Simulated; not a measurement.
# SnLa, PBEsol with spin-orbit coupling: a self-consistent calculation at fixed positions

Program: an electronic-structure code (development build), plane waves with its own PAW datasets. The cell is a known structure type with other elements put in, at an estimated volume. It was generated, and needn't be a real material.

## Input

Lengths are in Å, energies in eV and positions fractional. Keys for the starting density, mixing and convergence are left out.

```yaml
crystal:
  lattice:
    - [0.0, 3.203054, 3.203054]
    - [3.203054, 0.0, 3.203054]
    - [3.203054, 3.203054, 0.0]
  atoms:
    - { symbol: Sn, position: [0.5, 0.5, 0.5] }
    - { symbol: La, position: [0.0, 0.0, 0.0] }
kpoints:
  mp_grid: { grid: [5, 5, 5], shift: [0.0, 0.0, 0.0] }
magnetization:
  noncollinear: true
  spin_orbit: true
scf:
  occupations: { method: cold, width: 0.0763 }
hamiltonian:
  pseudopotentials: { kind: paw_fr }
  xc: pbesol
basis:
  ecutwfc: 420
```

## Result

- Free energy: -12119.5126 eV per cell, -6059.7563 eV per atom (its zero depends on the PAW datasets)
- Energy extrapolated to zero smearing: -12119.5108 eV per cell
- Valence electrons: 25
- k-points at the start of the run: 10
- Spin: spinor wavefunctions, with every site's spin moment under 0.01 μB

Electrons near each atom are the smooth valence density's integral over a sphere (radii in Å: Sn 1.40, La 1.40). The spheres may overlap, only waves up to 11 Å⁻¹ are summed, and the values aren't ionic charges.

| Atom | Electrons |
|---|---|
| Sn 1 | 12.38 |
| La 2 | 8.21 |

Long-wave Fourier components of the smooth valence density, as the integral over the cell of the density times exp(-iG·r), in electrons:

| h k l | d, Å | Re | Im |
|---|---|---|---|
| 0 0 1 | 3.699 | -4.22 | 0.00 |
| 0 1 0 | 3.699 | -4.22 | 0.00 |
| 1 0 0 | 3.699 | -4.22 | 0.00 |
| 1 1 1 | 3.699 | -4.22 | 0.00 |
| 0 1 1 | 3.203 | 13.0 | 0.00 |
| 1 0 1 | 3.203 | 13.0 | 0.00 |
| 1 1 0 | 3.203 | 13.0 | 0.00 |
| 0 1 -1 | 2.265 | 8.24 | 0.00 |
| 1 0 -1 | 2.265 | 8.24 | 0.00 |
| 1 1 2 | 2.265 | 8.24 | 0.00 |
| 1 -1 0 | 2.265 | 8.24 | 0.00 |
| 1 2 1 | 2.265 | 8.24 | 0.00 |
| 2 1 1 | 2.265 | 8.24 | 0.00 |
| 1 1 -1 | 1.931 | -3.66 | 0.00 |

This state isn't known to be the ground state.
